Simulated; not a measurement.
# RbClO3, r2SCAN: a self-consistent calculation at fixed positions

Program: an electronic-structure code (development build), plane waves with its own PAW datasets. The cell is a known structure type with other elements put in, at an estimated volume. It was generated, and needn't be a real material.

## Input

Lengths are in Å, energies in eV and positions fractional. Keys for the starting density, mixing and convergence are left out.

```yaml
crystal:
  lattice:
    - [4.227972, 0.0, 0.0]
    - [0.0, 4.227972, 0.0]
    - [0.0, 0.0, 4.227972]
  atoms:
    - { symbol: Rb, position: [0.0, 0.0, 0.0] }
    - { symbol: Cl, position: [0.5, 0.5, 0.5] }
    - { symbol: O, position: [0.5, 0.5, 0.0] }
    - { symbol: O, position: [0.0, 0.5, 0.5] }
    - { symbol: O, position: [0.5, 0.0, 0.5] }
kpoints:
  mp_grid: { grid: [4, 4, 4], shift: [0.0, 0.0, 0.0] }
magnetization:
  spin_polarized: false
scf:
  occupations: { method: fermi_dirac }
  lower_state_search: "off"
hamiltonian:
  pseudopotentials: { kind: paw }
  xc: r2scan
basis:
  ecutwfc: 500
```

## Result

- Free energy: -6057.6965 eV per cell, -1211.5393 eV per atom (its zero depends on the PAW datasets)
- Energy extrapolated to zero smearing: -6057.6193 eV per cell
- Valence electrons: 34
- k-points at the start of the run: 10
- Spin: not polarised

Electrons near each atom are the smooth valence density's integral over a sphere (radii in Å: Rb 1.40, Cl 1.28, O 0.95). The spheres may overlap, only waves up to 11 Å⁻¹ are summed, and the values aren't ionic charges.

| Atom | Electrons |
|---|---|
| Rb 1 | 7.49 |
| Cl 2 | 5.97 |
| O 3 | 5.36 |
| O 4 | 5.36 |
| O 5 | 5.36 |

Long-wave Fourier components of the smooth valence density, as its integral over the cell times exp(-iG·r), in electrons:

| h k l | d, Å | Re | Im |
|---|---|---|---|
| 0 0 1 | 4.228 | -3.80 | 0.00 |
| 0 1 0 | 4.228 | -3.80 | 0.00 |
| 1 0 0 | 4.228 | -3.80 | 0.00 |
| 0 1 1 | 2.990 | 2.91 | 0.00 |
| 0 1 -1 | 2.990 | 2.91 | 0.00 |
| 1 0 1 | 2.990 | 2.91 | 0.00 |
| 1 0 -1 | 2.990 | 2.91 | 0.00 |
| 1 1 0 | 2.990 | 2.91 | 0.00 |
| 1 -1 0 | 2.990 | 2.91 | 0.00 |
| 1 1 1 | 2.441 | 11.8 | 0.00 |
| 1 1 -1 | 2.441 | 11.8 | 0.00 |
| 1 -1 1 | 2.441 | 11.8 | 0.00 |
| 1 -1 -1 | 2.441 | 11.8 | 0.00 |
| 0 0 2 | 2.114 | 13.1 | 0.00 |

This state isn't known to be the ground state.
